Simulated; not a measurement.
# S2Au3Cs, PBE: a self-consistent calculation at fixed positions

Program: an electronic-structure code (development build), plane waves with its own PAW datasets. The cell matches entry 1510489 of the Crystallography Open Database, at 0.971 times its volume per atom.

## Input

Lengths are in Å, energies in eV and positions fractional. Keys for the starting density, mixing and convergence are left out.

```yaml
crystal:
  lattice:
    - [6.132093, 0.0, 0.0]
    - [-3.066047, 5.310549, 0.0]
    - [0.0, 0.0, 5.030852]
  atoms:
    - { symbol: S, position: [0.6667, 0.3333, 0.293] }
    - { symbol: S, position: [0.3333, 0.6667, 0.707] }
    - { symbol: Au, position: [0.5, 0.0, 0.0] }
    - { symbol: Au, position: [0.0, 0.5, 0.0] }
    - { symbol: Au, position: [0.5, 0.5, 0.0] }
    - { symbol: Cs, position: [0.0, 0.0, 0.5] }
kpoints:
  mp_grid: { grid: [4, 4, 4], shift: [0.0, 0.0, 0.0] }
magnetization:
  spin_polarized: false
scf:
  occupations: { method: fermi_dirac }
  lower_state_search: "off"
hamiltonian:
  pseudopotentials: { kind: paw }
  xc: pbe
basis:
  ecutwfc: 420
```

## Result

- Free energy: -46925.7134 eV per cell, -7820.9522 eV per atom (its zero depends on the PAW datasets)
- Energy extrapolated to zero smearing: -46925.7133 eV per cell
- Valence electrons: 78
- k-points at the start of the run: 24
- Spin: not polarised

Electrons near each atom are the smooth valence density's integral over a sphere (radii in Å: S 1.32, Au 1.40, Cs 1.40). The spheres may overlap, only waves up to 11 Å⁻¹ are summed, and the values aren't ionic charges.

| Atom | Electrons |
|---|---|
| S 1 | 5.61 |
| S 2 | 5.61 |
| Au 3 | 17.99 |
| Au 4 | 17.99 |
| Au 5 | 17.99 |
| Cs 6 | 6.68 |

Long-wave Fourier components of the smooth valence density, as the integral over the cell of the density times exp(-iG·r), in electrons:

| h k l | d, Å | Re | Im |
|---|---|---|---|
| 1 -1 0 | 5.311 | -14.7 | 0.00 |
| 0 1 0 | 5.311 | -14.7 | 0.00 |
| 1 0 0 | 5.311 | -14.7 | 0.00 |
| 0 0 1 | 5.031 | 39.2 | 0.00 |
| 1 -1 1 | 3.652 | -22.4 | 0.00 |
| 1 -1 -1 | 3.652 | -11.1 | 0.00 |
| 0 1 1 | 3.652 | -22.4 | 0.00 |
| 0 1 -1 | 3.652 | -11.1 | 0.00 |
| 1 0 1 | 3.652 | -11.1 | 0.00 |
| 1 0 -1 | 3.652 | -22.4 | 0.00 |
| 1 -2 0 | 3.066 | -3.51 | 0.00 |
| 2 -1 0 | 3.066 | -3.51 | 0.00 |
| 1 1 0 | 3.066 | -3.51 | 0.00 |
| 2 -2 0 | 2.655 | 31.4 | 0.00 |

This state isn't known to be the ground state.
